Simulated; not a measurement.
# Cs4SiAs4, BLYP: a self-consistent calculation at fixed positions

Program: an electronic-structure code (development build), plane waves with its own PAW datasets. The cell is a crystal's, with a point defect. It was generated, and needn't be a real material.

## Input

Lengths are in Å, energies in eV and positions fractional. Keys for the starting density, mixing and convergence are left out.

```yaml
crystal:
  lattice:
    - [0.005862, 0.01665, 6.042461]
    - [6.933823, -3.651221, 3.017887]
    - [6.974117, 3.738603, -3.004522]
  atoms:
    - { symbol: Cs, position: [0.336192, 0.019699, 0.687683] }
    - { symbol: Cs, position: [0.67435, 0.981203, 0.31833] }
    - { symbol: Cs, position: [0.151656, 0.686941, 0.012078] }
    - { symbol: Cs, position: [0.830031, 0.309735, 0.990882] }
    - { symbol: Si, position: [0.243185, 0.504906, 0.49039] }
    - { symbol: As, position: [0.363929, 0.730877, 0.43638] }
    - { symbol: As, position: [0.649575, 0.258151, 0.556386] }
    - { symbol: As, position: [0.17546, 0.429008, 0.754791] }
    - { symbol: As, position: [0.845864, 0.556369, 0.2648] }
kpoints:
  mp_grid: { grid: [4, 3, 3], shift: [0.5, 0.5, 0.5] }
magnetization:
  spin_polarized: false
scf:
  occupations: { method: fermi_dirac, width: 0.0141 }
hamiltonian:
  pseudopotentials: { kind: paw }
  xc: blyp
basis:
  ecutwfc: 420
```

## Result

- Free energy: -42864.6182 eV per cell, -4762.7354 eV per atom (its zero depends on the PAW datasets)
- Energy extrapolated to zero smearing: -42864.6146 eV per cell
- Valence electrons: 100
- k-points at the start of the run: 18
- Spin: not polarised

Electrons near each atom are the smooth valence density's integral over a sphere (radii in Å: Cs 1.40, Si 1.40, As 1.40). The spheres may overlap, only waves up to 11 Å⁻¹ are summed, and the values aren't ionic charges.

| Atom | Electrons |
|---|---|
| Cs 1 | 6.71 |
| Cs 2 | 6.71 |
| Cs 3 | 6.71 |
| Cs 4 | 6.71 |
| Si 5 | 3.93 |
| As 6 | 14.08 |
| As 7 | 14.06 |
| As 8 | 14.04 |
| As 9 | 14.08 |

Long-wave Fourier components of the smooth valence density, as its integral over the cell times exp(-iG·r), in electrons:

| h k l | d, Å | Re | Im |
|---|---|---|---|
| 0 1 1 | 6.954 | 18.7 | 0.69 |
| 0 0 1 | 6.571 | -21.2 | -0.71 |
| 0 1 0 | 6.503 | -22.2 | -1.26 |
| 1 1 0 | 5.546 | 0.61 | 3.76 |
| 1 0 -1 | 5.538 | -0.51 | 1.91 |
| 1 0 0 | 4.694 | -2.30 | -2.03 |
| 1 1 -1 | 4.669 | 1.37 | -0.71 |
| 0 1 2 | 3.952 | -7.45 | -2.89 |
| 1 1 1 | 3.908 | -21.5 | -1.25 |
| 0 2 1 | 3.908 | -7.47 | 1.29 |
| 1 0 -2 | 3.888 | -19.4 | 0.06 |
| 1 -1 -1 | 3.874 | 18.1 | -4.45 |
| 1 2 0 | 3.865 | 19.2 | -1.44 |
| 0 1 -1 | 3.703 | -21.1 | -1.22 |

This state isn't known to be the ground state.
